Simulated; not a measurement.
# CoLa, PBEsol: a self-consistent calculation at fixed positions

Program: an electronic-structure code (development build), plane waves with its own PAW datasets. The cell is a known structure type with other elements put in, at an estimated volume. It was generated, and needn't be a real material.

## Input

Lengths are in Å, energies in eV and positions fractional. Keys for the starting density, mixing and convergence are left out.

```yaml
crystal:
  lattice:
    - [0.0, 2.725418, 2.725418]
    - [2.725418, 0.0, 2.725418]
    - [2.725418, 2.725418, 0.0]
  atoms:
    - { symbol: Co, position: [0.5, 0.5, 0.5] }
    - { symbol: La, position: [0.0, 0.0, 0.0] }
kpoints:
  mp_grid: { grid: [6, 6, 6], shift: [0.0, 0.0, 0.0] }
magnetization:
  spin_polarized: false
scf:
  occupations: { method: fermi_dirac }
  lower_state_search: "off"
hamiltonian:
  pseudopotentials: { kind: paw }
  xc: pbesol
basis:
  ecutwfc: 420
```

## Result

- Free energy: -11253.8433 eV per cell, -5626.9217 eV per atom (its zero depends on the PAW datasets)
- Energy extrapolated to zero smearing: -11253.8221 eV per cell
- Valence electrons: 28
- k-points at the start of the run: 16
- Spin: not polarised

Electrons near each atom are the smooth valence density's integral over a sphere (radii in Å: Co 1.39, La 1.40). The spheres may overlap, only waves up to 11 Å⁻¹ are summed, and the values aren't ionic charges.

| Atom | Electrons |
|---|---|
| Co 1 | 16.87 |
| La 2 | 8.49 |

Long-wave Fourier components of the smooth valence density, as its integral over the cell times exp(-iG·r), in electrons:

| h k l | d, Å | Re | Im |
|---|---|---|---|
| 0 0 1 | 3.147 | -8.61 | 0.00 |
| 0 1 0 | 3.147 | -8.61 | 0.00 |
| 1 0 0 | 3.147 | -8.61 | 0.00 |
| 1 1 1 | 3.147 | -8.61 | 0.00 |
| 0 1 1 | 2.725 | 15.4 | 0.00 |
| 1 0 1 | 2.725 | 15.4 | 0.00 |
| 1 1 0 | 2.725 | 15.4 | 0.00 |
| 0 1 -1 | 1.927 | 10.5 | 0.00 |
| 1 0 -1 | 1.927 | 10.5 | 0.00 |
| 1 1 2 | 1.927 | 10.5 | 0.00 |
| 1 2 1 | 1.927 | 10.5 | 0.00 |
| 1 -1 0 | 1.927 | 10.5 | 0.00 |
| 2 1 1 | 1.927 | 10.5 | 0.00 |
| 0 1 2 | 1.643 | -7.47 | 0.00 |

This state isn't known to be the ground state.
